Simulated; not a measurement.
# CrF6Mg2AgAs, r2SCAN: a self-consistent calculation at fixed positions

Program: an electronic-structure code (development build), plane waves with its own PAW datasets. The cell is a stack of two films. It was generated, and needn't be a real material.

## Input

Lengths are in Å, energies in eV and positions fractional. Keys for the starting density, mixing and convergence are left out.

```yaml
crystal:
  lattice:
    - [4.637659, 0.069441, -0.008354]
    - [-2.378966, -4.115822, 0.056297]
    - [-0.015865, -0.114296, 8.916137]
  atoms:
    - { symbol: Cr, position: [0.056235, 0.640713, 0.197539] }
    - { symbol: F, position: [0.20668, 0.055108, 0.056785] }
    - { symbol: F, position: [0.354291, 0.648243, 0.07934] }
    - { symbol: F, position: [0.834219, 0.417142, 0.050786] }
    - { symbol: F, position: [0.020127, 0.358004, 0.328966] }
    - { symbol: F, position: [0.817434, 0.7274, 0.329909] }
    - { symbol: F, position: [0.403451, 0.920961, 0.329645] }
    - { symbol: Mg, position: [0.747532, 0.974094, 0.490776] }
    - { symbol: Ag, position: [0.679077, 0.873475, 0.77743] }
    - { symbol: Mg, position: [0.02284, 0.521396, 0.672893] }
    - { symbol: As, position: [0.326517, 0.160996, 0.862667] }
kpoints:
  mp_grid: { grid: [5, 5, 2], shift: [0.0, 0.5, 0.5] }
magnetization:
  spin_polarized: false
scf:
  occupations: { method: gaussian, width: 0.0129 }
  lower_state_search: "off"
hamiltonian:
  pseudopotentials: { kind: paw }
  xc: r2scan
basis:
  ecutwfc: 500
```

## Result

- Free energy: -24563.0096 eV per cell, -2233.0009 eV per atom (its zero depends on the PAW datasets)
- Energy extrapolated to zero smearing: -24563.0092 eV per cell
- Valence electrons: 110
- k-points at the start of the run: 25
- Spin: not polarised

Electrons near each atom are the smooth valence density's integral over a sphere (radii in Å: Cr 1.40, F 0.96, Mg 1.40, Ag 1.40, As 1.40). The spheres may overlap, only waves up to 11 Å⁻¹ are summed, and the values aren't ionic charges.

| Atom | Electrons |
|---|---|
| Cr 1 | 15.90 |
| F 2 | 6.77 |
| F 3 | 6.77 |
| F 4 | 6.79 |
| F 5 | 6.82 |
| F 6 | 6.79 |
| F 7 | 6.77 |
| Mg 8 | 9.15 |
| Ag 9 | 18.11 |
| Mg 10 | 8.80 |
| As 11 | 14.20 |

Long-wave Fourier components of the smooth valence density, as its integral over the cell times exp(-iG·r), in electrons:

| h k l | d, Å | Re | Im |
|---|---|---|---|
| 0 0 1 | 8.914 | 11.9 | -1.95 |
| 0 0 2 | 4.457 | -19.2 | 7.34 |
| 1 -1 0 | 4.083 | -12.6 | 5.77 |
| 0 1 0 | 4.079 | 7.41 | 15.5 |
| 1 0 0 | 3.980 | 10.2 | 2.10 |
| 0 1 1 | 3.745 | 4.34 | 8.29 |
| 1 -1 -1 | 3.734 | 12.2 | -31.7 |
| 1 -1 1 | 3.691 | -6.35 | -0.63 |
| 0 1 -1 | 3.674 | -11.8 | -20.3 |
| 1 0 1 | 3.648 | -13.7 | -32.7 |
| 1 0 -1 | 3.621 | 3.53 | -2.64 |
| 0 1 2 | 3.048 | 12.2 | 5.71 |
| 1 -1 -2 | 3.034 | 6.05 | -18.8 |
| 1 -1 2 | 2.988 | 6.22 | 13.4 |

This state isn't known to be the ground state.
